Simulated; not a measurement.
# Bi2Ag6Al2, r2SCAN: a self-consistent calculation at fixed positions

Program: an electronic-structure code (development build), plane waves with its own PAW datasets. The cell is a known structure type with other elements put in, at an estimated volume. It was generated, and needn't be a real material.

## Input

Lengths are in Å, energies in eV and positions fractional. Keys for the starting density, mixing and convergence are left out.

```yaml
crystal:
  lattice:
    - [3.136622, 5.432783, 0.0]
    - [-3.136622, 5.432783, 0.0]
    - [0.0, -3.621855, 5.210081]
  atoms:
    - { symbol: Bi, position: [0.0, 0.0, 0.0] }
    - { symbol: Bi, position: [0.5, 0.5, 0.5] }
    - { symbol: Ag, position: [0.4907, 0.4354, 0.8743] }
    - { symbol: Ag, position: [0.9482, 0.4907, 0.8743] }
    - { symbol: Ag, position: [0.4354, 0.9482, 0.8743] }
    - { symbol: Ag, position: [0.4482, 0.9354, 0.3743] }
    - { symbol: Ag, position: [0.9354, 0.9907, 0.3743] }
    - { symbol: Ag, position: [0.9907, 0.4482, 0.3743] }
    - { symbol: Al, position: [0.2222, 0.2222, 0.6666] }
    - { symbol: Al, position: [0.7222, 0.7222, 0.1666] }
kpoints:
  mp_grid: { grid: [4, 4, 4], shift: [0.0, 0.0, 0.5] }
magnetization:
  spin_polarized: false
scf:
  occupations: { method: fermi_dirac }
  lower_state_search: "off"
hamiltonian:
  pseudopotentials: { kind: paw }
  xc: r2scan
basis:
  ecutwfc: 500
```

## Result

- Free energy: -71516.3345 eV per cell, -7151.6335 eV per atom (its zero depends on the PAW datasets)
- Energy extrapolated to zero smearing: -71516.2987 eV per cell
- Valence electrons: 150
- k-points at the start of the run: 10
- Spin: not polarised

Electrons near each atom are the smooth valence density's integral over a sphere (radii in Å: Bi 1.40, Ag 1.40, Al 1.40). The spheres may overlap, only waves up to 11 Å⁻¹ are summed, and the values aren't ionic charges.

| Atom | Electrons |
|---|---|
| Bi 1 | 12.98 |
| Bi 2 | 12.98 |
| Ag 3 | 18.47 |
| Ag 4 | 18.47 |
| Ag 5 | 18.47 |
| Ag 6 | 18.47 |
| Ag 7 | 18.47 |
| Ag 8 | 18.47 |
| Al 9 | 3.71 |
| Al 10 | 3.71 |

Long-wave Fourier components of the smooth valence density, as its integral over the cell times exp(-iG·r), in electrons:

| h k l | d, Å | Re | Im |
|---|---|---|---|
| 0 1 -1 | 4.461 | -5.24 | 19.4 |
| 1 0 -1 | 4.461 | -5.24 | 19.4 |
| 1 1 0 | 4.461 | -5.24 | -19.4 |
| 1 1 -2 | 3.172 | 2.37 | 19.6 |
| 1 0 1 | 3.172 | 2.37 | -19.6 |
| 0 1 1 | 3.172 | 2.37 | -19.6 |
| 2 1 -1 | 3.137 | -8.75 | 0.00 |
| 1 2 -1 | 3.137 | -8.75 | 0.00 |
| 1 -1 0 | 3.137 | -8.75 | 0.00 |
| 2 1 0 | 2.687 | -11.2 | 11.1 |
| 2 1 -2 | 2.687 | 11.2 | 11.1 |
| 1 2 0 | 2.687 | 11.2 | -11.1 |
| 1 2 -2 | 2.687 | -11.2 | -11.1 |
| 1 -1 1 | 2.687 | 11.2 | -11.1 |

This state isn't known to be the ground state.
